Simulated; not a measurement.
# Cs2La2Cd2Te6, PBE: a self-consistent calculation at fixed positions

Program: an electronic-structure code (development build), plane waves with its own PAW datasets. The cell is a slab in vacuum. It was generated, and needn't be a real material.

## Input

Lengths are in Å, energies in eV and positions fractional. Keys for the starting density, mixing and convergence are left out.

```yaml
crystal:
  lattice:
    - [12.857742, 0.0, 0.0]
    - [2.383816, 10.503598, 0.0]
    - [0.0, 0.0, 17.35644641]
  atoms:
    - { symbol: Cs, position: [0.67779, 0.304166, 0.54480104] }
    - { symbol: Cs, position: [0.214607, 0.307743, 0.54497248] }
    - { symbol: La, position: [0.43105, 0.838519, 0.5538432] }
    - { symbol: La, position: [0.985153, 0.939636, 0.46596752] }
    - { symbol: Cd, position: [0.700945, 0.868787, 0.51838674] }
    - { symbol: Cd, position: [0.179668, 0.664072, 0.57576646] }
    - { symbol: Te, position: [0.676152, 0.649153, 0.58388173] }
    - { symbol: Te, position: [0.180288, 0.992619, 0.53316167] }
    - { symbol: Te, position: [0.500172, 0.111623, 0.53571081] }
    - { symbol: Te, position: [0.025231, 0.643185, 0.47268646] }
    - { symbol: Te, position: [0.380129, 0.548192, 0.57196838] }
    - { symbol: Te, position: [0.952391, 0.243961, 0.41611827] }
kpoints:
  mp_grid: { grid: [2, 2, 1], shift: [0.0, 0.0, 0.0] }
magnetization:
  spin_polarized: false
scf:
  occupations: { method: fermi_dirac }
hamiltonian:
  pseudopotentials: { kind: paw }
  xc: pbe
basis:
  ecutwfc: 420
efield:
  axis: 3
  dipole_correction: true
```

## Result

- Free energy: -82235.7936 eV per cell, -6852.9828 eV per atom (its zero depends on the PAW datasets)
- Energy extrapolated to zero smearing: -82235.6595 eV per cell
- Valence electrons: 176
- k-points at the start of the run: 4
- Spin: not polarised

Electrons near each atom are the smooth valence density's integral over a sphere (radii in Å: Cs 1.40, La 1.40, Cd 1.40, Te 1.40). The spheres may overlap, only waves up to 11 Å⁻¹ are summed, and the values aren't ionic charges.

| Atom | Electrons |
|---|---|
| Cs 1 | 6.69 |
| Cs 2 | 6.69 |
| La 3 | 8.07 |
| La 4 | 8.15 |
| Cd 5 | 18.62 |
| Cd 6 | 18.72 |
| Te 7 | 14.07 |
| Te 8 | 14.16 |
| Te 9 | 14.08 |
| Te 10 | 14.10 |
| Te 11 | 14.13 |
| Te 12 | 14.00 |

Long-wave Fourier components of the smooth valence density, as its integral over the cell times exp(-iG·r), in electrons:

| h k l | d, Å | Re | Im |
|---|---|---|---|
| 0 0 1 | 17.356 | -162 | 28.2 |
| 1 0 0 | 12.539 | 4.48 | -11.6 |
| 0 1 0 | 10.504 | 6.10 | 31.7 |
| 1 0 1 | 10.164 | 5.89 | -12.4 |
| 1 0 -1 | 10.164 | -13.9 | 33.1 |
| 1 1 0 | 9.105 | 0.32 | 9.05 |
| 0 1 1 | 8.986 | -27.6 | -38.0 |
| 0 1 -1 | 8.986 | 10.0 | -21.2 |
| 0 0 2 | 8.678 | 123 | -49.0 |
| 1 1 1 | 8.063 | -3.43 | -9.72 |
| 1 1 -1 | 8.063 | 7.04 | -11.3 |
| 1 -1 0 | 7.296 | -5.77 | 10.6 |
| 1 0 2 | 7.136 | -14.4 | 32.0 |
| 1 0 -2 | 7.136 | 20.0 | -45.9 |

This state isn't known to be the ground state.
